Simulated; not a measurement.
# Pd2Cl4, PBE with spin-orbit coupling: a self-consistent calculation at fixed positions

Program: an electronic-structure code (development build), plane waves with its own PAW datasets. The cell is strained, with displaced atoms. It was generated, and needn't be a real material.

## Input

Lengths are in Å, energies in eV and positions fractional. Keys for the starting density, mixing and convergence are left out.

```yaml
crystal:
  lattice:
    - [3.777741, 0.004044, 0.01122]
    - [0.003545, 3.319908, -0.007339]
    - [0.032394, -0.024172, 10.925029]
  atoms:
    - { symbol: Pd, position: [0.006205, 0.53359, 0.000578], spin: 1, spin_axis: [0.00297, -0.00221, 0.99999] }
    - { symbol: Pd, position: [0.490003, 0.972854, 0.511185], spin: 1, spin_axis: [0.00297, -0.00221, 0.99999] }
    - { symbol: Cl, position: [0.151547, 0.972192, 0.144446] }
    - { symbol: Cl, position: [0.313094, 0.553166, 0.630254] }
    - { symbol: Cl, position: [0.66652, 0.497804, 0.367123] }
    - { symbol: Cl, position: [0.801801, 0.980867, 0.861608] }
kpoints:
  mp_grid: { grid: [5, 5, 2], shift: [0.5, 0.0, 0.0] }
magnetization:
  noncollinear: true
  spin_orbit: true
scf:
  occupations: { method: gaussian, width: 0.0266 }
hamiltonian:
  pseudopotentials: { kind: paw_fr }
  xc: pbe
basis:
  ecutwfc: 420
```

## Result

- Free energy: -18269.5004 eV per cell, -3044.9167 eV per atom (its zero depends on the PAW datasets)
- Energy extrapolated to zero smearing: -18269.5004 eV per cell
- Valence electrons: 64
- k-points at the start of the run: 50
- Spin: spinor wavefunctions, with every site's spin moment under 0.01 μB

Electrons near each atom are the smooth valence density's integral over a sphere (radii in Å: Pd 1.40, Cl 1.28). The spheres may overlap, only waves up to 11 Å⁻¹ are summed, and the values aren't ionic charges.

| Atom | Electrons |
|---|---|
| Pd 1 | 17.31 |
| Pd 2 | 17.60 |
| Cl 3 | 6.24 |
| Cl 4 | 6.49 |
| Cl 5 | 6.22 |
| Cl 6 | 6.22 |

Long-wave Fourier components of the smooth valence density, as its integral over the cell times exp(-iG·r), in electrons:

| h k l | d, Å | Re | Im |
|---|---|---|---|
| 0 0 1 | 10.925 | -0.57 | 0.91 |
| 0 0 2 | 5.462 | 27.6 | -2.18 |
| 1 0 0 | 3.778 | 0.06 | -1.00 |
| 0 0 3 | 3.642 | -0.57 | 3.20 |
| 1 0 1 | 3.577 | 30.6 | -0.47 |
| 1 0 -1 | 3.564 | 30.9 | 2.45 |
| 0 1 0 | 3.320 | 0.22 | 7.23 |
| 0 1 -1 | 3.180 | -13.2 | -0.64 |
| 0 1 1 | 3.172 | -15.0 | 1.39 |
| 1 0 2 | 3.116 | -12.9 | -0.88 |
| 1 0 -2 | 3.098 | 12.3 | -1.47 |
| 0 1 -2 | 2.843 | -2.35 | 5.51 |
| 0 1 2 | 2.831 | 0.75 | 2.37 |
| 0 0 4 | 2.731 | 9.61 | -2.96 |

This state isn't known to be the ground state.
